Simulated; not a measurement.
# Ga4Dy3Yb, a composed functional +U: a self-consistent calculation at fixed positions

Program: an electronic-structure code (development build), plane waves with its own PAW datasets. The cell is a crystal's, with a point defect. It was generated, and needn't be a real material.

## Input

Lengths are in Å, energies in eV and positions fractional. Keys for the starting density, mixing and convergence are left out.

```yaml
crystal:
  lattice:
    - [8.386009, 0.0432, -0.061158]
    - [0.020586, 3.930088, 0.013545]
    - [-0.043855, 0.020384, 5.906989]
  atoms:
    - { symbol: Ga, position: [0.029114, 0.235284, 0.585316] }
    - { symbol: Ga, position: [0.484449, 0.761413, 0.094603] }
    - { symbol: Ga, position: [0.574584, 0.209373, 0.902674] }
    - { symbol: Ga, position: [0.00767, 0.787599, 0.380171] }
    - { symbol: Dy, position: [0.21767, 0.218112, 0.118371] }
    - { symbol: Dy, position: [0.331094, 0.729648, 0.602837] }
    - { symbol: Dy, position: [0.671146, 0.145727, 0.370113] }
    - { symbol: Yb, position: [0.784715, 0.783953, 0.861863] }
kpoints:
  mp_grid: { grid: [2, 5, 3], shift: [0.0, 0.5, 0.5] }
magnetization:
  spin_polarized: false
scf:
  occupations: { method: gaussian, width: 0.1253 }
hamiltonian:
  pseudopotentials: { kind: paw }
  xc: { exchange: { b88: 0.58, slater: 0.42 }, correlation: pbe }
  hubbard:
    projectors: all-electron-ortho-atomic
    sites:
      - { species: Dy, l: f, u_eff: 4.55 }
      - { species: Yb, l: f, u_eff: 4.51 }
basis:
  ecutwfc: 420
```

## Result

- Free energy: -60137.9677 eV per cell, -7517.2460 eV per atom (its zero depends on the PAW datasets)
- Energy extrapolated to zero smearing: -60137.9377 eV per cell
- Valence electrons: 136
- k-points at the start of the run: 16
- Spin: not polarised

Electrons near each atom are the smooth valence density's integral over a sphere (radii in Å: Ga 1.40, Dy 1.40, Yb 1.40). The spheres may overlap, only waves up to 11 Å⁻¹ are summed, and the values aren't ionic charges.

| Atom | Electrons |
|---|---|
| Ga 1 | 12.29 |
| Ga 2 | 12.45 |
| Ga 3 | 12.53 |
| Ga 4 | 12.34 |
| Dy 5 | 17.95 |
| Dy 6 | 17.93 |
| Dy 7 | 18.00 |
| Yb 8 | 22.22 |

Eigenvalues of the Hubbard occupation matrices (for one spin):

- Dy 5 4f: 0.00 0.00 0.95 0.98 0.99 0.99 0.99
- Dy 6 4f: 0.00 0.00 0.95 0.98 0.99 0.99 0.99
- Dy 7 4f: 0.00 0.00 0.96 0.98 0.98 0.99 0.99
- Yb 8 4f: 0.98 0.99 0.99 0.99 0.99 0.99 0.99

Long-wave Fourier components of the smooth valence density, as its integral over the cell times exp(-iG·r), in electrons:

| h k l | d, Å | Re | Im |
|---|---|---|---|
| 1 0 0 | 8.385 | -8.13 | 5.53 |
| 0 0 1 | 5.906 | 1.54 | 0.46 |
| 1 0 -1 | 4.863 | -8.26 | 7.53 |
| 1 0 1 | 4.795 | -27.8 | 8.46 |
| 2 0 0 | 4.192 | -10.9 | -9.09 |
| 0 1 0 | 3.930 | 21.0 | 6.81 |
| 1 1 0 | 3.573 | -6.16 | 9.08 |
| 1 -1 0 | 3.544 | 2.96 | 12.8 |
| 2 0 -1 | 3.443 | 7.27 | 4.65 |
| 2 0 1 | 3.395 | -29.2 | -8.34 |
| 0 1 1 | 3.282 | -15.6 | -6.57 |
| 0 1 -1 | 3.261 | 16.0 | 5.74 |
| 1 1 1 | 3.057 | -28.1 | -3.64 |
| 1 1 -1 | 3.057 | -34.2 | -0.93 |

A later search on this cell and these settings reached a lower state, so the state above isn't the ground state.
